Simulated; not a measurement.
# Te4AgAl2, a composed functional: a self-consistent calculation at fixed positions

Program: an electronic-structure code (development build), plane waves with its own PAW datasets. The cell is a known structure type with other elements put in, at an estimated volume. It was generated, and needn't be a real material.

## Input

Lengths are in Å, energies in eV and positions fractional. Keys for the starting density, mixing and convergence are left out.

```yaml
crystal:
  lattice:
    - [0.0, 5.913136, 0.0]
    - [5.913136, 0.0, 0.0]
    - [2.956568, 2.956568, -6.005606]
  atoms:
    - { symbol: Te, position: [0.375, 0.375, 0.75] }
    - { symbol: Te, position: [0.625, 0.125, 0.25] }
    - { symbol: Te, position: [0.875, 0.875, 0.75] }
    - { symbol: Te, position: [0.125, 0.625, 0.25] }
    - { symbol: Ag, position: [0.0, 0.0, 0.0] }
    - { symbol: Al, position: [0.75, 0.25, 0.5] }
    - { symbol: Al, position: [0.5, 0.5, 0.0] }
kpoints:
  mp_grid: { grid: [4, 4, 3], shift: [0.0, 0.0, 0.0] }
magnetization:
  spin_polarized: false
scf:
  occupations: { method: fermi_dirac }
  lower_state_search: "off"
hamiltonian:
  pseudopotentials: { kind: paw }
  xc: { exchange: { slater: 0.55, b88: 0.45 }, correlation: pbe }
basis:
  ecutwfc: 420
```

## Result

- Free energy: -36024.9872 eV per cell, -5146.4267 eV per atom (its zero depends on the PAW datasets)
- Energy extrapolated to zero smearing: -36024.9193 eV per cell
- Valence electrons: 89
- k-points at the start of the run: 26
- Spin: not polarised

Electrons near each atom are the smooth valence density's integral over a sphere (radii in Å: Te 1.40, Ag 1.40, Al 1.40). The spheres may overlap, only waves up to 11 Å⁻¹ are summed, and the values aren't ionic charges.

| Atom | Electrons |
|---|---|
| Te 1 | 14.22 |
| Te 2 | 14.22 |
| Te 3 | 14.22 |
| Te 4 | 14.22 |
| Ag 5 | 18.34 |
| Al 6 | 2.20 |
| Al 7 | 2.19 |

Long-wave Fourier components of the smooth valence density, as its integral over the cell times exp(-iG·r), in electrons:

| h k l | d, Å | Re | Im |
|---|---|---|---|
| 0 0 1 | 6.006 | 16.9 | 0.00 |
| 0 1 0 | 5.305 | 14.7 | -1.65 |
| 0 1 1 | 5.305 | 14.7 | 1.65 |
| 1 0 0 | 5.305 | 14.7 | 1.65 |
| 1 0 1 | 5.305 | 14.7 | -1.65 |
| 1 1 1 | 4.181 | 15.1 | 0.00 |
| 1 -1 0 | 4.181 | 15.1 | 0.00 |
| 1 1 0 | 3.432 | 15.3 | 41.8 |
| 1 1 2 | 3.432 | 15.3 | -41.8 |
| 1 -1 1 | 3.432 | 15.3 | 41.8 |
| 1 -1 -1 | 3.432 | 15.3 | -41.8 |
| 0 1 2 | 3.315 | 12.8 | -0.56 |
| 0 1 -1 | 3.315 | 12.8 | 0.56 |
| 1 0 2 | 3.315 | 12.8 | 0.56 |

This state isn't known to be the ground state.
